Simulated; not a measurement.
# ZnNi3N, HSE06: a self-consistent calculation at fixed positions

Program: an electronic-structure code (development build), plane waves with its own PAW datasets. The cell is a known structure type with other elements put in, at an estimated volume. It was generated, and needn't be a real material.

## Input

Lengths are in Å, energies in eV and positions fractional. Keys for the starting density, mixing and convergence are left out.

```yaml
crystal:
  lattice:
    - [3.610308, 0.0, 0.0]
    - [0.0, 3.610308, 0.0]
    - [0.0, 0.0, 3.610308]
  atoms:
    - { symbol: Zn, position: [0.0, 0.0, 0.0] }
    - { symbol: Ni, position: [0.0, 0.5, 0.5], spin: 2.0 }
    - { symbol: Ni, position: [0.5, 0.0, 0.5], spin: -2.0 }
    - { symbol: Ni, position: [0.5, 0.5, 0.0], spin: 2.0 }
    - { symbol: "N", position: [0.5, 0.5, 0.5] }
kpoints:
  mp_grid: { grid: [5, 5, 5], shift: [0, 0, 0] }
magnetization:
  spin_polarized: true
scf:
  occupations: { method: fermi_dirac }
hamiltonian:
  pseudopotentials: { kind: paw }
  xc: hse06
basis:
  ecutwfc: 420
```

## Result

- Free energy: -21216.3875 eV per cell, -4243.2775 eV per atom (its zero depends on the PAW datasets)
- Energy extrapolated to zero smearing: -21216.3646 eV per cell
- Valence electrons: 71
- k-points at the start of the run: 18
- Spin: collinear, with every site's spin moment under 0.01 μB

Electrons near each atom are the smooth valence density's integral over a sphere (radii in Å: Zn 1.40, Ni 1.38, N 1.02). The spheres may overlap, only waves up to 11 Å⁻¹ are summed, and the values aren't ionic charges.

| Atom | Electrons |
|---|---|
| Zn 1 | 11.57 |
| Ni 2 | 18.80 |
| Ni 3 | 18.80 |
| Ni 4 | 18.80 |
| N 5 | 5.51 |

Long-wave Fourier components of the smooth valence density, as its integral over the cell times exp(-iG·r), in electrons:

| h k l | d, Å | Re | Im |
|---|---|---|---|
| 0 0 1 | 3.610 | -9.22 | 0.00 |
| 0 1 0 | 3.610 | -9.22 | 0.00 |
| 1 0 0 | 3.610 | -9.22 | 0.00 |
| 0 1 1 | 2.553 | -2.06 | 0.00 |
| 0 1 -1 | 2.553 | -2.06 | 0.00 |
| 1 0 1 | 2.553 | -2.06 | 0.00 |
| 1 0 -1 | 2.553 | -2.06 | 0.00 |
| 1 1 0 | 2.553 | -2.06 | 0.00 |
| 1 -1 0 | 2.553 | -2.06 | 0.00 |
| 1 1 1 | 2.084 | 37.0 | 0.00 |
| 1 1 -1 | 2.084 | 37.0 | 0.00 |
| 1 -1 1 | 2.084 | 37.0 | 0.00 |
| 1 -1 -1 | 2.084 | 37.0 | 0.00 |
| 0 0 2 | 1.805 | 36.4 | 0.00 |

This state isn't known to be the ground state.
